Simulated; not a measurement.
# Rh3F9, PBE: a self-consistent calculation at fixed positions

Program: an electronic-structure code (development build), plane waves with its own PAW datasets. The cell is strained, with displaced atoms. It was generated, and needn't be a real material.

## Input

Lengths are in Å, energies in eV and positions fractional. Keys for the starting density, mixing and convergence are left out.

```yaml
crystal:
  lattice:
    - [2.425995, 4.150208, -0.017279]
    - [-2.461531, 4.170724, -0.028411]
    - [0.015535, -0.036812, 6.795681]
  atoms:
    - { symbol: Rh, position: [0.999093, 0.994044, 0.993802] }
    - { symbol: Rh, position: [0.329116, 0.337989, 0.663219] }
    - { symbol: Rh, position: [0.67953, 0.65276, 0.339208] }
    - { symbol: F, position: [0.650835, 0.00663, 0.503883] }
    - { symbol: F, position: [0.330786, 0.665803, 0.489778] }
    - { symbol: F, position: [0.00709, 0.31827, 0.505586] }
    - { symbol: F, position: [0.174755, 0.672268, 0.171009] }
    - { symbol: F, position: [0.160902, 0.171749, 0.157375] }
    - { symbol: F, position: [0.671092, 0.171612, 0.15108] }
    - { symbol: F, position: [0.824466, 0.335389, 0.842625] }
    - { symbol: F, position: [0.329861, 0.845028, 0.833478] }
    - { symbol: F, position: [0.831553, 0.829083, 0.828998] }
kpoints:
  mp_grid: { grid: [4, 4, 3], shift: [0.0, 0.5, 0.0] }
magnetization:
  spin_polarized: false
scf:
  occupations: { method: fermi_dirac }
  lower_state_search: "off"
hamiltonian:
  pseudopotentials: { kind: paw }
  xc: pbe
basis:
  ecutwfc: 420
```

## Result

- Free energy: -26469.7903 eV per cell, -2205.8159 eV per atom (its zero depends on the PAW datasets)
- Energy extrapolated to zero smearing: -26469.6612 eV per cell
- Valence electrons: 114
- k-points at the start of the run: 24
- Spin: not polarised

Electrons near each atom are the smooth valence density's integral over a sphere (radii in Å: Rh 1.40, F 0.96). The spheres may overlap, only waves up to 11 Å⁻¹ are summed, and the values aren't ionic charges.

| Atom | Electrons |
|---|---|
| Rh 1 | 18.89 |
| Rh 2 | 16.14 |
| Rh 3 | 16.04 |
| F 4 | 6.72 |
| F 5 | 6.70 |
| F 6 | 6.71 |
| F 7 | 6.74 |
| F 8 | 6.77 |
| F 9 | 6.80 |
| F 10 | 6.77 |
| F 11 | 6.79 |
| F 12 | 6.78 |

Long-wave Fourier components of the smooth valence density, as the integral over the cell of the density times exp(-iG·r), in electrons:

| h k l | d, Å | Re | Im |
|---|---|---|---|
| 0 0 1 | 6.795 | 0.13 | 1.01 |
| 0 1 0 | 4.230 | 5.30 | -0.68 |
| 1 0 0 | 4.199 | 6.68 | -0.08 |
| 1 1 0 | 4.160 | 6.64 | -0.30 |
| 0 1 -1 | 3.606 | 12.5 | -2.07 |
| 0 1 1 | 3.576 | 30.2 | 1.56 |
| 1 0 -1 | 3.575 | 12.0 | 1.04 |
| 1 0 1 | 3.569 | 29.2 | 0.74 |
| 1 1 -1 | 3.565 | 30.6 | 1.33 |
| 1 1 1 | 3.531 | 12.1 | -0.92 |
| 0 0 2 | 3.398 | 2.68 | 0.62 |
| 0 1 -2 | 2.661 | 35.4 | -1.26 |
| 1 1 -2 | 2.646 | -11.1 | -1.35 |
| 1 0 -2 | 2.643 | 32.1 | -0.08 |

This state isn't known to be the ground state.
